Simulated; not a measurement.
# Er2Co2Si6, r2SCAN +U: a self-consistent calculation at fixed positions

Program: an electronic-structure code (development build), plane waves with its own PAW datasets. The cell is a known structure type with other elements put in, at an estimated volume. It was generated, and needn't be a real material.

## Input

Lengths are in Å, energies in eV and positions fractional. Keys for the starting density, mixing and convergence are left out.

```yaml
crystal:
  lattice:
    - [3.93209855, 0.0, 0.0]
    - [1.96604927, -10.5192073, 0.0]
    - [0.0, 0.0, -3.94826872]
  atoms:
    - { symbol: Er, position: [0.33122, 0.33756, 0.5] }
    - { symbol: Er, position: [0.66878, 0.66244, 0.5] }
    - { symbol: Co, position: [0.11061, 0.77878, 0.0] }
    - { symbol: Co, position: [0.88939, 0.22122, 0.0] }
    - { symbol: Si, position: [0.05585, 0.8883, 0.5] }
    - { symbol: Si, position: [0.94415, 0.1117, 0.5] }
    - { symbol: Si, position: [0.21787, 0.56426, 0.0] }
    - { symbol: Si, position: [0.78213, 0.43574, 0.0] }
    - { symbol: Si, position: [0.44397, 0.11206, 0.0] }
    - { symbol: Si, position: [0.55603, 0.88794, 0.0] }
kpoints:
  mp_grid: { grid: [5, 2, 5], shift: [0.5, 0.0, 0.5] }
magnetization:
  spin_polarized: true
scf:
  occupations: { method: gaussian, width: 0.0244 }
hamiltonian:
  pseudopotentials: { kind: paw }
  xc: r2scan
  hubbard:
    projectors: all-electron-ortho-atomic
    sites:
      - { species: Co, l: d, u_eff: 1.61 }
      - { species: Er, l: f, u_eff: 2.74 }
basis:
  ecutwfc: 500
```

## Result

- Free energy: -38300.0321 eV per cell, -3830.0032 eV per atom (its zero depends on the PAW datasets)
- Energy extrapolated to zero smearing: -38300.0311 eV per cell
- Valence electrons: 102
- k-points at the start of the run: 26 (the crystal's symmetry wasn't imposed)
- Spin: collinear
- Total spin moment of the cell: about 6.9 μB

Electrons near each atom are the smooth valence density's integral over a sphere (radii in Å: Er 1.40, Co 1.39, Si 1.40). The spheres may overlap, only waves up to 11 Å⁻¹ are summed, and the values aren't ionic charges. The spin moments are the program's own, from other spheres that don't overlap.

| Atom | Electrons | Spin moment, μB |
|---|---|---|
| Er 1 | 19.85 | 3.04 |
| Er 2 | 19.85 | 3.04 |
| Co 3 | 17.42 | 0.37 |
| Co 4 | 17.42 | 0.36 |
| Si 5 | 3.55 | 0.00 |
| Si 6 | 3.55 | 0.00 |
| Si 7 | 3.67 | -0.01 |
| Si 8 | 3.67 | -0.01 |
| Si 9 | 3.55 | 0.00 |
| Si 10 | 3.55 | 0.00 |

Long-wave Fourier components of the smooth valence density, as its integral over the cell times exp(-iG·r), in electrons:

| h k l | d, Å | Re | Im |
|---|---|---|---|
| 0 1 0 | 10.519 | -11.7 | 0.00 |
| 0 2 0 | 5.260 | -40.3 | 0.00 |
| 0 0 1 | 3.948 | -0.96 | 0.00 |
| 1 0 0 | 3.865 | 6.44 | 0.00 |
| 1 1 0 | 3.865 | 6.44 | 0.00 |
| 0 1 1 | 3.696 | 18.8 | 0.00 |
| 0 1 -1 | 3.696 | 18.8 | 0.00 |
| 0 3 0 | 3.506 | 13.2 | 0.00 |
| 1 -1 0 | 3.430 | 16.1 | 0.00 |
| 1 2 0 | 3.430 | 16.1 | 0.00 |
| 0 2 1 | 3.158 | -9.25 | 0.00 |
| 0 2 -1 | 3.158 | -9.25 | 0.00 |
| 1 -2 0 | 2.873 | -37.3 | 0.00 |
| 1 3 0 | 2.873 | -37.2 | 0.00 |

This state isn't known to be the ground state. An open f shell has many self-consistent states, and a run often ends in a higher one.
